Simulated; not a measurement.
# SnCo3N, a composed functional: a self-consistent calculation at fixed positions

Program: an electronic-structure code (development build), plane waves with its own PAW datasets. The cell is a known structure type with other elements put in, then strained and with its atoms displaced. It was generated, and needn't be a real material.

## Input

Lengths are in Å, energies in eV and positions fractional. Keys for the starting density, mixing and convergence are left out.

```yaml
crystal:
  lattice:
    - [3.822984, 0.008254, 0.01062]
    - [0.008254, 3.834053, -0.017883]
    - [0.01062, -0.017883, 3.83654]
  atoms:
    - { symbol: Sn, position: [0.983102, 0.001129, 0.995372] }
    - { symbol: Co, position: [0.000128, 0.498205, 0.507587] }
    - { symbol: Co, position: [0.5085, 0.011103, 0.499425] }
    - { symbol: Co, position: [0.507324, 0.508219, 0.005168] }
    - { symbol: "N", position: [0.49718, 0.50143, 0.493533] }
kpoints:
  mp_grid: { grid: [3, 3, 3], shift: [0, 0, 0] }
magnetization:
  spin_polarized: false
scf:
  occupations: { method: fermi_dirac }
hamiltonian:
  pseudopotentials: { kind: paw }
  xc: { exchange: pbe, correlation: pbe, exx: { coeff: 0.182 } }
basis:
  ecutwfc: 420
```

## Result

The hybrid ran on the mesh above. Its free energy and density were then corrected to a 5×5×5 mesh, by adding the change that a PBE run showed between the two meshes.

- Free energy: -21782.9821 eV per cell, -4356.5964 eV per atom (its zero depends on the PAW datasets)
- Valence electrons: 70
- k-points at the start of the run: 14
- Spin: not polarised

Electrons near each atom are the smooth valence density's integral over a sphere (radii in Å: Sn 1.40, Co 1.39, N 1.02). The spheres may overlap, only waves up to 11 Å⁻¹ are summed, and the values aren't ionic charges.

| Atom | Electrons |
|---|---|
| Sn 1 | 12.50 |
| Co 2 | 17.41 |
| Co 3 | 17.41 |
| Co 4 | 17.41 |
| N 5 | 5.10 |

Long-wave Fourier components of the smooth valence density, as its integral over the cell times exp(-iG·r), in electrons:

| h k l | d, Å | Re | Im |
|---|---|---|---|
| 0 0 1 | 3.836 | -8.12 | 0.29 |
| 0 1 0 | 3.834 | -8.14 | -0.45 |
| 1 0 0 | 3.823 | -8.14 | 2.37 |
| 0 1 -1 | 2.725 | -1.60 | 1.41 |
| 1 0 1 | 2.716 | -1.64 | 2.14 |
| 1 1 0 | 2.713 | -1.61 | 0.95 |
| 1 -1 0 | 2.701 | -1.68 | 0.94 |
| 1 0 -1 | 2.700 | -1.66 | -0.59 |
| 0 1 1 | 2.699 | -1.58 | 1.64 |
| 1 -1 1 | 2.220 | 34.8 | -0.03 |
| 1 1 -1 | 2.218 | 34.7 | -0.91 |
| 1 1 1 | 2.212 | 34.6 | -2.37 |
| 1 -1 -1 | 2.198 | 34.6 | 1.43 |
| 0 0 2 | 1.918 | 34.5 | -0.98 |

This state isn't known to be the ground state.
